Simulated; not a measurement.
# NaRuCe2F11, r2SCAN: a self-consistent calculation at fixed positions

Program: an electronic-structure code (development build), plane waves with its own PAW datasets. The cell is a known structure type with other elements put in, at an estimated volume. It was generated, and needn't be a real material.

## Input

Lengths are in Å, energies in eV and positions fractional. Keys for the starting density, mixing and convergence are left out.

```yaml
crystal:
  lattice:
    - [4.761974, 3.530511, 0.0]
    - [4.761974, -3.530511, 0.0]
    - [3.602059, 0.0, -7.301044]
  atoms:
    - { symbol: Na, position: [0.0, 0.0, 0.0] }
    - { symbol: Ru, position: [0.0, 0.0, 0.5] }
    - { symbol: Ce, position: [0.5049, 0.5049, 0.76426] }
    - { symbol: Ce, position: [0.4951, 0.4951, 0.23574] }
    - { symbol: F, position: [0.5, 0.5, 0.5] }
    - { symbol: F, position: [0.3292, 0.6708, 0.0] }
    - { symbol: F, position: [0.6708, 0.3292, 0.0] }
    - { symbol: F, position: [0.2479, 0.2479, 0.3506] }
    - { symbol: F, position: [0.7521, 0.7521, 0.6494] }
    - { symbol: F, position: [0.2668, 0.2668, 0.8905] }
    - { symbol: F, position: [0.7332, 0.7332, 0.1095] }
    - { symbol: F, position: [0.222, 0.8088, 0.6876] }
    - { symbol: F, position: [0.1912, 0.778, 0.3124] }
    - { symbol: F, position: [0.778, 0.1912, 0.3124] }
    - { symbol: F, position: [0.8088, 0.222, 0.6876] }
kpoints:
  mp_grid: { grid: [4, 4, 3], shift: [0.0, 0.0, 0.5] }
magnetization:
  spin_polarized: false
scf:
  occupations: { method: fermi_dirac }
  lower_state_search: standard
hamiltonian:
  pseudopotentials: { kind: paw }
  xc: r2scan
basis:
  ecutwfc: 500
```

## Result

- Free energy: -29483.4532 eV per cell, -1965.5635 eV per atom (its zero depends on the PAW datasets)
- Energy extrapolated to zero smearing: -29483.3803 eV per cell
- Valence electrons: 126
- k-points at the start of the run: 17
- Spin: not polarised

Electrons near each atom are the smooth valence density's integral over a sphere (radii in Å: Na 1.40, Ru 1.40, Ce 1.40, F 0.96). The spheres may overlap, only waves up to 11 Å⁻¹ are summed, and the values aren't ionic charges.

| Atom | Electrons |
|---|---|
| Na 1 | 8.26 |
| Ru 2 | 14.69 |
| Ce 3 | 9.61 |
| Ce 4 | 9.61 |
| F 5 | 6.80 |
| F 6 | 6.78 |
| F 7 | 6.78 |
| F 8 | 6.75 |
| F 9 | 6.75 |
| F 10 | 6.76 |
| F 11 | 6.76 |
| F 12 | 6.74 |
| F 13 | 6.74 |
| F 14 | 6.74 |
| F 15 | 6.74 |

Long-wave Fourier components of the smooth valence density, as its integral over the cell times exp(-iG·r), in electrons:

| h k l | d, Å | Re | Im |
|---|---|---|---|
| 0 0 1 | 7.301 | -5.35 | 0.00 |
| 0 1 0 | 5.442 | -2.66 | 0.00 |
| 1 0 0 | 5.442 | -2.66 | 0.00 |
| 0 1 1 | 5.107 | -12.3 | 0.00 |
| 1 0 1 | 5.107 | -12.3 | 0.00 |
| 1 1 1 | 4.703 | -5.42 | 0.00 |
| 1 1 0 | 4.271 | 52.0 | 0.00 |
| 0 1 -1 | 3.872 | -6.70 | 0.00 |
| 1 0 -1 | 3.872 | -6.70 | 0.00 |
| 1 1 2 | 3.698 | 3.84 | 0.00 |
| 0 0 2 | 3.651 | 6.27 | 0.00 |
| 1 -1 0 | 3.530 | 32.0 | 0.00 |
| 0 1 2 | 3.526 | 34.9 | 0.00 |
| 1 0 2 | 3.526 | 34.9 | 0.00 |

This state isn't known to be the ground state.
